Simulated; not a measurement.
# ReO6Sr2Mn, r2SCAN: a self-consistent calculation at fixed positions

Program: an electronic-structure code (development build), plane waves with its own PAW datasets. The cell is a known structure type with other elements put in, then strained and with its atoms displaced. It was generated, and needn't be a real material. It carries a charge of -1 e.

## Input

Lengths are in Å, energies in eV and positions fractional. Keys for the starting density, mixing and convergence are left out.

```yaml
crystal:
  lattice:
    - [-0.004074, 5.555197, -0.018038]
    - [5.760495, -0.004074, -0.031124]
    - [2.900543, 2.788504, -4.118121]
  atoms:
    - { symbol: Re, position: [0.508402, 0.503039, 0.022216] }
    - { symbol: O, position: [0.227372, 0.243441, 0.497509] }
    - { symbol: O, position: [0.735151, 0.757938, 0.495233] }
    - { symbol: O, position: [0.25771, 0.258068, 0.005246] }
    - { symbol: O, position: [0.323406, 0.764335, 0.992986] }
    - { symbol: O, position: [0.813208, 0.734906, 0.951805] }
    - { symbol: O, position: [0.704998, 0.206282, 0.010628] }
    - { symbol: Sr, position: [0.734138, 0.232719, 0.523329] }
    - { symbol: Sr, position: [0.250306, 0.728203, 0.511167] }
    - { symbol: Mn, position: [0.035256, 0.957289, 0.00297] }
kpoints:
  mp_grid: { grid: [4, 4, 5], shift: [0.0, 0.0, 0.5] }
magnetization:
  spin_polarized: true
scf:
  occupations: { method: gaussian, width: 0.0318 }
hamiltonian:
  pseudopotentials: { kind: paw }
  xc: r2scan
total_charge: -1
basis:
  ecutwfc: 500
```

## Result

- Free energy: -25302.7634 eV per cell, -2530.2763 eV per atom (its zero depends on the PAW datasets)
- Energy extrapolated to zero smearing: -25302.7628 eV per cell
- Valence electrons: 87
- k-points at the start of the run: 42
- Spin: collinear
- Total spin moment of the cell: about 2.9 μB

Electrons near each atom are the smooth valence density's integral over a sphere (radii in Å: Re 1.40, O 0.95, Sr 1.40, Mn 1.40). The spheres may overlap, only waves up to 11 Å⁻¹ are summed, and the values aren't ionic charges. The spin moments are the program's own, from other spheres that don't overlap.

| Atom | Electrons | Spin moment, μB |
|---|---|---|
| Re 1 | 14.54 | -0.65 |
| O 2 | 5.77 | -0.05 |
| O 3 | 5.71 | 0.03 |
| O 4 | 5.73 | 0.02 |
| O 5 | 5.92 | 0.00 |
| O 6 | 5.83 | -0.04 |
| O 7 | 5.71 | -0.01 |
| Sr 8 | 8.05 | -0.01 |
| Sr 9 | 8.06 | -0.01 |
| Mn 10 | 14.71 | 3.75 |

Long-wave Fourier components of the smooth valence density, as the integral over the cell of the density times exp(-iG·r), in electrons:

| h k l | d, Å | Re | Im |
|---|---|---|---|
| 0 1 1 | 4.735 | 0.16 | 4.35 |
| 0 1 0 | 4.687 | 2.37 | 3.55 |
| 1 0 1 | 4.611 | -2.11 | -0.55 |
| 1 0 0 | 4.583 | -1.46 | -2.14 |
| 0 0 1 | 4.093 | 20.1 | 0.71 |
| 1 -1 0 | 4.002 | 18.7 | -4.34 |
| 1 1 1 | 3.996 | 18.7 | -0.56 |
| 0 2 1 | 2.880 | 17.3 | 1.99 |
| 1 1 2 | 2.877 | 16.7 | -5.15 |
| 1 -1 -1 | 2.866 | 15.5 | -5.88 |
| 1 -1 1 | 2.857 | 16.3 | -8.40 |
| 1 1 0 | 2.842 | 16.4 | 2.18 |
| 2 0 1 | 2.778 | 18.1 | -0.25 |
| 0 1 2 | 2.477 | -0.04 | 3.29 |

This state isn't known to be the ground state.
